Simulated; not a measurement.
# Ba2BiSbO6, PBE: a self-consistent calculation at fixed positions

Program: an electronic-structure code (development build), plane waves with its own PAW datasets. The cell is a slab in vacuum. It was generated, and needn't be a real material.

## Input

Lengths are in Å, energies in eV and positions fractional. Keys for the starting density, mixing and convergence are left out.

```yaml
crystal:
  lattice:
    - [6.13973, 0.0, 0.0]
    - [3.097778, 5.299029, 0.0]
    - [0.0, 0.0, 14.418992]
  atoms:
    - { symbol: Ba, position: [0.495241, 0.552596, 0.310576] }
    - { symbol: Ba, position: [0.813315, 0.918036, 0.126984] }
    - { symbol: Bi, position: [0.211188, 0.221366, 0.211854] }
    - { symbol: Sb, position: [0.541163, 0.528513, 0.042263] }
    - { symbol: O, position: [0.393373, 0.85353, 0.089905] }
    - { symbol: O, position: [0.815505, 0.407899, 0.137302] }
    - { symbol: O, position: [0.062439, 0.976192, 0.302341] }
    - { symbol: O, position: [0.02323, 0.53269, 0.314079] }
    - { symbol: O, position: [0.590151, 0.975599, 0.292328] }
    - { symbol: O, position: [0.311248, 0.388362, 0.119825] }
kpoints:
  mp_grid: { grid: [4, 4, 1], shift: [0.0, 0.0, 0.0] }
magnetization:
  spin_polarized: false
scf:
  occupations: { method: fermi_dirac }
  lower_state_search: "off"
hamiltonian:
  pseudopotentials: { kind: paw }
  xc: pbe
basis:
  ecutwfc: 420
```

## Result

- Free energy: -34182.6429 eV per cell, -3418.2643 eV per atom (its zero depends on the PAW datasets)
- Energy extrapolated to zero smearing: -34182.5546 eV per cell
- Valence electrons: 86
- k-points at the start of the run: 10
- Spin: not polarised

Electrons near each atom are the smooth valence density's integral over a sphere (radii in Å: Ba 1.40, Bi 1.40, Sb 1.40, O 0.95). The spheres may overlap, only waves up to 11 Å⁻¹ are summed, and the values aren't ionic charges.

| Atom | Electrons |
|---|---|
| Ba 1 | 7.31 |
| Ba 2 | 7.33 |
| Bi 3 | 12.88 |
| Sb 4 | 13.44 |
| O 5 | 5.67 |
| O 6 | 5.63 |
| O 7 | 5.38 |
| O 8 | 5.41 |
| O 9 | 5.42 |
| O 10 | 5.68 |

Long-wave Fourier components of the smooth valence density, as its integral over the cell times exp(-iG·r), in electrons:

| h k l | d, Å | Re | Im |
|---|---|---|---|
| 0 0 1 | 14.419 | 27.8 | -62.2 |
| 0 0 2 | 7.210 | -17.9 | -21.1 |
| 1 1 0 | 5.325 | 0.14 | -8.28 |
| 1 0 0 | 5.301 | -11.1 | -5.81 |
| 0 1 0 | 5.299 | -10.1 | -3.36 |
| 1 1 1 | 4.995 | 2.40 | 0.96 |
| 1 1 -1 | 4.995 | 10.2 | -13.4 |
| 1 0 1 | 4.975 | -20.0 | 2.35 |
| 1 0 -1 | 4.975 | -5.65 | 0.24 |
| 0 1 1 | 4.974 | -14.9 | 0.61 |
| 0 1 -1 | 4.974 | -3.33 | -2.72 |
| 0 0 3 | 4.806 | 6.94 | -5.32 |
| 1 1 2 | 4.283 | 12.3 | -1.08 |
| 1 1 -2 | 4.283 | 20.7 | -3.86 |

This state isn't known to be the ground state.
